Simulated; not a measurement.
# Dy2Pt4, PBE: a self-consistent calculation at fixed positions

Program: an electronic-structure code (development build), plane waves with its own PAW datasets. The cell is a known structure type with other elements put in, then strained and with its atoms displaced. It was generated, and needn't be a real material.

## Input

Lengths are in Å, energies in eV and positions fractional. Keys for the starting density, mixing and convergence are left out.

```yaml
crystal:
  lattice:
    - [-0.080544, 3.849242, 3.908315]
    - [3.778749, -0.054627, 3.882398]
    - [3.824817, 3.869393, -0.100695]
  atoms:
    - { symbol: Dy, position: [0.976746, 0.057741, 0.986361] }
    - { symbol: Dy, position: [0.240577, 0.221301, 0.275832] }
    - { symbol: Pt, position: [0.609574, 0.653723, 0.614897] }
    - { symbol: Pt, position: [0.086836, 0.631668, 0.646548] }
    - { symbol: Pt, position: [0.60126, 0.637743, 0.111334] }
    - { symbol: Pt, position: [0.620037, 0.077324, 0.674092] }
kpoints:
  mp_grid: { grid: [4, 4, 4], shift: [0.5, 0.5, 0.5] }
magnetization:
  spin_polarized: false
scf:
  occupations: { method: fermi_dirac }
  lower_state_search: "off"
hamiltonian:
  pseudopotentials: { kind: paw }
  xc: pbe
basis:
  ecutwfc: 420
```

## Result

- Free energy: -71300.7599 eV per cell, -11883.4600 eV per atom (its zero depends on the PAW datasets)
- Energy extrapolated to zero smearing: -71299.9537 eV per cell
- Valence electrons: 112
- k-points at the start of the run: 32
- Spin: not polarised

Electrons near each atom are the smooth valence density's integral over a sphere (radii in Å: Dy 1.40, Pt 1.40). The spheres may overlap, only waves up to 11 Å⁻¹ are summed, and the values aren't ionic charges.

| Atom | Electrons |
|---|---|
| Dy 1 | 17.94 |
| Dy 2 | 17.90 |
| Pt 3 | 17.10 |
| Pt 4 | 17.08 |
| Pt 5 | 17.11 |
| Pt 6 | 17.21 |

Long-wave Fourier components of the smooth valence density, as its integral over the cell times exp(-iG·r), in electrons:

| h k l | d, Å | Re | Im |
|---|---|---|---|
| 0 0 1 | 4.555 | -1.77 | 10.0 |
| 1 0 0 | 4.526 | -4.10 | 6.37 |
| 0 1 0 | 4.485 | 3.22 | 5.17 |
| 1 1 1 | 4.402 | -2.89 | -8.80 |
| 1 1 0 | 3.944 | -7.04 | -7.66 |
| 1 0 1 | 3.886 | -6.23 | 5.19 |
| 0 1 1 | 3.840 | -4.32 | -4.01 |
| 1 0 -1 | 2.797 | 23.8 | 2.70 |
| 0 1 -1 | 2.795 | 23.7 | -6.80 |
| 1 -1 0 | 2.744 | 22.1 | 9.17 |
| 2 1 1 | 2.742 | 23.4 | 1.55 |
| 1 1 2 | 2.719 | 23.2 | -7.79 |
| 1 2 1 | 2.708 | 22.2 | -2.75 |
| 1 1 -1 | 2.402 | 31.1 | -17.1 |

This state isn't known to be the ground state.
